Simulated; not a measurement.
# CaO3Si, a composed functional: a self-consistent calculation at fixed positions

Program: an electronic-structure code (development build), plane waves with its own PAW datasets. The cell is strained, with displaced atoms. It was generated, and needn't be a real material.

## Input

Lengths are in Å, energies in eV and positions fractional. Keys for the starting density, mixing and convergence are left out.

```yaml
crystal:
  lattice:
    - [3.588806, -0.010784, -0.021315]
    - [-0.010784, 3.581835, -0.019732]
    - [-0.021315, -0.019732, 3.536438]
  atoms:
    - { symbol: Ca, position: [0.521794, 0.460615, 0.450916] }
    - { symbol: O, position: [0.530185, 0.000536, 0.963697] }
    - { symbol: O, position: [0.016389, 0.524124, 0.024768] }
    - { symbol: O, position: [0.983665, 0.009825, 0.476799] }
    - { symbol: Si, position: [0.945727, 0.017804, 0.049265] }
kpoints:
  mp_grid: { grid: [5, 5, 5], shift: [0.0, 0.5, 0.5] }
magnetization:
  spin_polarized: false
scf:
  occupations: { method: cold, width: 0.2618 }
  lower_state_search: "off"
hamiltonian:
  pseudopotentials: { kind: paw }
  xc: { exchange: slater, correlation: pbe }
basis:
  ecutwfc: 420
```

## Result

- Free energy: -3994.6007 eV per cell, -798.9201 eV per atom (its zero depends on the PAW datasets)
- Energy extrapolated to zero smearing: -3994.6007 eV per cell
- Valence electrons: 32
- k-points at the start of the run: 63
- Spin: not polarised

Electrons near each atom are the smooth valence density's integral over a sphere (radii in Å: Ca 1.40, O 0.95, Si 1.40). The spheres may overlap, only waves up to 11 Å⁻¹ are summed, and the values aren't ionic charges.

| Atom | Electrons |
|---|---|
| Ca 1 | 8.78 |
| O 2 | 5.92 |
| O 3 | 5.82 |
| O 4 | 5.94 |
| Si 5 | 7.60 |

Long-wave Fourier components of the smooth valence density, as the integral over the cell of the density times exp(-iG·r), in electrons:

| h k l | d, Å | Re | Im |
|---|---|---|---|
| 1 0 0 | 3.589 | -0.10 | 2.38 |
| 0 1 0 | 3.582 | 0.13 | -1.34 |
| 0 0 1 | 3.536 | -0.03 | -2.82 |
| 1 -1 0 | 2.543 | 0.93 | -0.30 |
| 1 0 -1 | 2.534 | 0.99 | 0.38 |
| 0 1 -1 | 2.530 | 1.29 | -0.21 |
| 1 1 0 | 2.527 | 1.47 | 2.66 |
| 1 0 1 | 2.504 | 1.15 | -1.29 |
| 0 1 1 | 2.502 | 0.61 | 3.97 |
| 1 1 -1 | 2.072 | -12.9 | 2.92 |
| 1 -1 -1 | 2.065 | -12.0 | 3.17 |
| 1 -1 1 | 2.064 | -12.9 | -0.47 |
| 1 1 1 | 2.040 | -12.3 | -0.93 |
| 2 0 0 | 1.794 | 10.1 | -1.76 |

This state isn't known to be the ground state.
